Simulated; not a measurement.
# Am2O4, PBE +U: a self-consistent calculation at fixed positions

Program: an electronic-structure code (development build), plane waves with its own PAW datasets. The cell is a known structure type with other elements put in, at an estimated volume. It was generated, and needn't be a real material.

## Input

Lengths are in Å, energies in eV and positions fractional. Keys for the starting density, mixing and convergence are left out.

```yaml
crystal:
  lattice:
    - [2.7076221, 2.7076221, 0.0]
    - [-2.7076221, 2.7076221, 0.0]
    - [0.0, 0.0, 5.4152442]
  atoms:
    - { symbol: Am, position: [0.0, 0.0, 0.0], spin: 5.0 }
    - { symbol: Am, position: [0.5, 0.5, 0.5], spin: 5.0 }
    - { symbol: O, position: [0.5, 0.0, 0.25] }
    - { symbol: O, position: [0.0, 0.5, 0.75] }
    - { symbol: O, position: [0.5, 0.0, 0.75] }
    - { symbol: O, position: [0.0, 0.5, 0.25] }
kpoints:
  mp_grid: { grid: [5, 5, 4], shift: [0.5, 0.5, 0.0] }
magnetization:
  spin_polarized: true
scf:
  occupations: { method: fermi_dirac, width: 0.0144 }
hamiltonian:
  pseudopotentials: { kind: paw }
  xc: pbe
  hubbard:
    projectors: all-electron-ortho-atomic
    sites: [{ species: Am, l: f, u_eff: 3.39 }]
basis:
  ecutwfc: 420
```

## Result

- Free energy: -33503.9800 eV per cell, -5583.9967 eV per atom (its zero depends on the PAW datasets)
- Energy extrapolated to zero smearing: -33503.9788 eV per cell
- Valence electrons: 58
- k-points at the start of the run: 18
- Spin: collinear
- Total spin moment of the cell: about 10.0 μB

Electrons near each atom are the smooth valence density's integral over a sphere (radii in Å: Am 1.40, O 0.95). The spheres may overlap, only waves up to 11 Å⁻¹ are summed, and the values aren't ionic charges. The spin moments are the program's own, from other spheres that don't overlap.

| Atom | Electrons | Spin moment, μB |
|---|---|---|
| Am 1 | 14.41 | 5.07 |
| Am 2 | 14.41 | 5.07 |
| O 3 | 5.68 | -0.30 |
| O 4 | 5.68 | -0.30 |
| O 5 | 5.68 | -0.30 |
| O 6 | 5.68 | -0.30 |

Long-wave Fourier components of the smooth valence density, as the integral over the cell of the density times exp(-iG·r), in electrons:

| h k l | d, Å | Re | Im |
|---|---|---|---|
| 0 1 1 | 3.127 | 18.0 | 0.00 |
| 0 1 -1 | 3.127 | 18.0 | 0.00 |
| 1 0 1 | 3.127 | 18.0 | 0.00 |
| 1 0 -1 | 3.127 | 18.0 | 0.00 |
| 0 0 2 | 2.708 | -1.68 | 0.00 |
| 1 1 0 | 2.708 | -1.67 | 0.00 |
| 1 -1 0 | 2.708 | -1.67 | 0.00 |
| 0 2 0 | 1.915 | 19.6 | 0.00 |
| 1 1 2 | 1.915 | 19.6 | 0.00 |
| 1 1 -2 | 1.915 | 19.6 | 0.00 |
| 1 -1 2 | 1.915 | 19.6 | 0.00 |
| 1 -1 -2 | 1.915 | 19.6 | 0.00 |
| 2 0 0 | 1.915 | 19.6 | 0.00 |
| 0 1 3 | 1.633 | 5.45 | 0.00 |

This state isn't known to be the ground state. An open f shell has many self-consistent states, and a run often ends in a higher one.
